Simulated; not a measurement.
# BaLa2NiGa5, PBE: a self-consistent calculation at fixed positions

Program: an electronic-structure code (development build), plane waves with its own PAW datasets. The cell is a known structure type with other elements put in, at an estimated volume. It was generated, and needn't be a real material.

## Input

Lengths are in Å, energies in eV and positions fractional. Keys for the starting density, mixing and convergence are left out.

```yaml
crystal:
  lattice:
    - [0.0, 6.545422, 0.0]
    - [4.240542, 0.0, 0.0]
    - [2.120271, 3.272711, -6.439582]
  atoms:
    - { symbol: Ba, position: [0.0, 0.0, 0.0] }
    - { symbol: La, position: [0.7025, 0.2025, 0.595] }
    - { symbol: La, position: [0.2975, 0.7975, 0.405] }
    - { symbol: Ni, position: [0.5, 0.5, 0.0] }
    - { symbol: Ga, position: [0.115, 0.354, 0.292] }
    - { symbol: Ga, position: [0.593, 0.354, 0.292] }
    - { symbol: Ga, position: [0.885, 0.646, 0.708] }
    - { symbol: Ga, position: [0.407, 0.646, 0.708] }
    - { symbol: Ga, position: [0.5, 0.0, 0.0] }
kpoints:
  mp_grid: { grid: [3, 5, 3], shift: [0.0, 0.0, 0.0] }
magnetization:
  spin_polarized: false
scf:
  occupations: { method: fermi_dirac }
  lower_state_search: "off"
hamiltonian:
  pseudopotentials: { kind: paw }
  xc: pbe
basis:
  ecutwfc: 420
```

## Result

- Free energy: -43202.4516 eV per cell, -4800.2724 eV per atom (its zero depends on the PAW datasets)
- Energy extrapolated to zero smearing: -43202.3888 eV per cell
- Valence electrons: 115
- k-points at the start of the run: 16
- Spin: not polarised

Electrons near each atom are the smooth valence density's integral over a sphere (radii in Å: Ba 1.40, La 1.40, Ni 1.38, Ga 1.40). The spheres may overlap, only waves up to 11 Å⁻¹ are summed, and the values aren't ionic charges.

| Atom | Electrons |
|---|---|
| Ba 1 | 7.48 |
| La 2 | 8.78 |
| La 3 | 8.78 |
| Ni 4 | 18.29 |
| Ga 5 | 12.29 |
| Ga 6 | 12.29 |
| Ga 7 | 12.29 |
| Ga 8 | 12.29 |
| Ga 9 | 12.80 |

Long-wave Fourier components of the smooth valence density, as its integral over the cell times exp(-iG·r), in electrons:

| h k l | d, Å | Re | Im |
|---|---|---|---|
| 0 0 1 | 6.440 | 9.56 | 0.00 |
| 1 0 0 | 5.835 | -27.8 | 0.00 |
| 1 0 1 | 5.835 | -27.8 | 0.00 |
| 0 1 0 | 4.028 | -21.3 | 0.00 |
| 0 1 1 | 4.028 | -21.3 | 0.00 |
| 1 0 2 | 3.590 | -9.40 | 0.00 |
| 1 0 -1 | 3.590 | -9.40 | 0.00 |
| 1 1 1 | 3.559 | 1.52 | 0.00 |
| 1 -1 0 | 3.559 | 1.52 | 0.00 |
| 2 0 1 | 3.273 | -0.74 | 0.00 |
| 0 0 2 | 3.220 | -1.84 | 0.00 |
| 1 1 0 | 3.115 | 14.7 | 0.00 |
| 1 1 2 | 3.115 | 14.7 | 0.00 |
| 1 -1 1 | 3.115 | 14.7 | 0.00 |

This state isn't known to be the ground state.
